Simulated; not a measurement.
# Ca4Al8, a composed functional: a self-consistent calculation at fixed positions

Program: an electronic-structure code (development build), plane waves with its own PAW datasets. The cell is a slab in vacuum. It was generated, and needn't be a real material.

## Input

Lengths are in Å, energies in eV and positions fractional. Keys for the starting density, mixing and convergence are left out.

```yaml
crystal:
  lattice:
    - [5.689375, 0.0, 0.0]
    - [-2.963642, -4.857237, 0.0]
    - [0.0, 0.0, 25.5899945]
  atoms:
    - { symbol: Ca, position: [0.237458, 0.31788, 0.3641631] }
    - { symbol: Ca, position: [0.487795, 0.975017, 0.52947359] }
    - { symbol: Ca, position: [0.191632, 0.330446, 0.48956597] }
    - { symbol: Ca, position: [0.511445, 0.997548, 0.66783893] }
    - { symbol: Al, position: [0.651051, 0.386491, 0.42416539] }
    - { symbol: Al, position: [0.042739, 0.004173, 0.6001041] }
    - { symbol: Al, position: [0.572582, 0.008636, 0.33216107] }
    - { symbol: Al, position: [0.913934, 0.712281, 0.51654332] }
    - { symbol: Al, position: [0.222438, 0.880378, 0.41665219] }
    - { symbol: Al, position: [0.565966, 0.534795, 0.60952561] }
    - { symbol: Al, position: [0.590026, 0.763193, 0.42790153] }
    - { symbol: Al, position: [0.012791, 0.463973, 0.60180917] }
kpoints:
  mp_grid: { grid: [4, 4, 1], shift: [0.0, 0.0, 0.0] }
magnetization:
  spin_polarized: false
scf:
  occupations: { method: fermi_dirac }
  lower_state_search: "off"
hamiltonian:
  pseudopotentials: { kind: paw }
  xc: { exchange: { b88: 0.89, pbe: 0.11 }, correlation: pbesol }
efield:
  axis: 3
  dipole_correction: true
  amplitude: 0.052
basis:
  ecutwfc: 420
```

## Result

- Free energy: -11630.0175 eV per cell, -969.1681 eV per atom (its zero depends on the PAW datasets)
- Energy extrapolated to zero smearing: -11629.8908 eV per cell
- Valence electrons: 64
- k-points at the start of the run: 10
- Spin: not polarised

Electrons near each atom are the smooth valence density's integral over a sphere (radii in Å: Ca 1.40, Al 1.40). The spheres may overlap, only waves up to 11 Å⁻¹ are summed, and the values aren't ionic charges.

| Atom | Electrons |
|---|---|
| Ca 1 | 8.59 |
| Ca 2 | 8.56 |
| Ca 3 | 8.59 |
| Ca 4 | 8.40 |
| Al 5 | 2.21 |
| Al 6 | 2.08 |
| Al 7 | 1.80 |
| Al 8 | 2.10 |
| Al 9 | 2.13 |
| Al 10 | 1.96 |
| Al 11 | 2.29 |
| Al 12 | 2.00 |

Long-wave Fourier components of the smooth valence density, as the integral over the cell of the density times exp(-iG·r), in electrons:

| h k l | d, Å | Re | Im |
|---|---|---|---|
| 0 0 1 | 25.590 | -50.2 | 1.28 |
| 0 0 2 | 12.795 | 20.5 | -0.41 |
| 0 0 3 | 8.530 | 2.06 | -1.70 |
| 0 0 4 | 6.397 | -4.83 | 1.74 |
| 0 0 5 | 5.118 | -5.95 | 2.18 |
| 1 -1 0 | 4.962 | -3.09 | 8.02 |
| 1 -1 1 | 4.871 | 3.49 | -16.9 |
| 1 -1 -1 | 4.871 | -1.39 | 4.18 |
| 0 1 0 | 4.857 | 7.89 | -9.03 |
| 1 0 0 | 4.857 | -12.2 | -12.5 |
| 0 1 1 | 4.772 | -9.91 | 14.7 |
| 0 1 -1 | 4.772 | 0.65 | -0.91 |
| 1 0 1 | 4.771 | 2.10 | 5.43 |
| 1 0 -1 | 4.771 | 13.6 | 15.7 |

This state isn't known to be the ground state.
